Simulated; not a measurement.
# Eu2Ru3B5, RPBE: a self-consistent calculation at fixed positions

Program: an electronic-structure code (development build), plane waves with its own PAW datasets. The cell is a known structure type with other elements put in, then strained and with its atoms displaced. It was generated, and needn't be a real material.

## Input

Lengths are in Å, energies in eV and positions fractional. Keys for the starting density, mixing and convergence are left out.

```yaml
crystal:
  lattice:
    - [-0.032105, 4.128304, -0.012753]
    - [0.672206, -2.085895, 5.238839]
    - [6.813339, -2.116438, -0.002408]
  atoms:
    - { symbol: Eu, position: [0.051072, 0.440095, 0.234288] }
    - { symbol: Eu, position: [0.382882, 0.561881, 0.770398] }
    - { symbol: Ru, position: [0.871149, 0.865343, 0.404515] }
    - { symbol: Ru, position: [0.591529, 0.13256, 0.594796] }
    - { symbol: B, position: [0.471498, 0.064051, 0.88049] }
    - { symbol: B, position: [0.526618, 0.930172, 0.120978] }
    - { symbol: Ru, position: [0.001823, 0.001678, 0.995299] }
    - { symbol: B, position: [0.729767, 0.495888, 0.50024] }
    - { symbol: B, position: [0.359505, 0.980524, 0.314858] }
    - { symbol: B, position: [0.071771, 0.018308, 0.686951] }
kpoints:
  mp_grid: { grid: [5, 4, 3], shift: [0.5, 0.5, 0.5] }
magnetization:
  spin_polarized: false
scf:
  occupations: { method: cold, width: 0.0222 }
  lower_state_search: "off"
hamiltonian:
  pseudopotentials: { kind: paw }
  xc: rpbe
basis:
  ecutwfc: 420
```

## Result

- Free energy: -35987.9574 eV per cell, -3598.7957 eV per atom (its zero depends on the PAW datasets)
- Energy extrapolated to zero smearing: -35987.9586 eV per cell
- Valence electrons: 97
- k-points at the start of the run: 30
- Spin: not polarised

Electrons near each atom are the smooth valence density's integral over a sphere (radii in Å: Eu 1.40, Ru 1.40, B 1.15). The spheres may overlap, only waves up to 11 Å⁻¹ are summed, and the values aren't ionic charges.

| Atom | Electrons |
|---|---|
| Eu 1 | 14.74 |
| Eu 2 | 14.74 |
| Ru 3 | 15.59 |
| Ru 4 | 15.61 |
| B 5 | 3.22 |
| B 6 | 3.16 |
| Ru 7 | 15.37 |
| B 8 | 3.11 |
| B 9 | 2.98 |
| B 10 | 3.01 |

Long-wave Fourier components of the smooth valence density, as its integral over the cell times exp(-iG·r), in electrons:

| h k l | d, Å | Re | Im |
|---|---|---|---|
| 0 0 1 | 6.745 | -6.97 | 0.32 |
| 0 1 0 | 5.233 | 12.6 | 0.17 |
| 0 1 1 | 4.406 | 2.29 | 0.58 |
| 0 1 -1 | 3.908 | -3.19 | -0.46 |
| 1 -1 -1 | 3.760 | 9.18 | 3.35 |
| 1 0 0 | 3.717 | 8.78 | 2.73 |
| 1 0 -1 | 3.656 | 5.19 | 11.5 |
| 1 -1 0 | 3.644 | 5.51 | 10.5 |
| 0 0 2 | 3.373 | -2.65 | 1.31 |
| 1 -1 -2 | 3.013 | 13.8 | -35.2 |
| 0 1 2 | 3.008 | 14.6 | -0.19 |
| 1 0 1 | 2.963 | 13.1 | -34.0 |
| 1 0 -2 | 2.872 | 5.94 | 6.63 |
| 1 -1 1 | 2.842 | 6.36 | 8.64 |

This state isn't known to be the ground state.
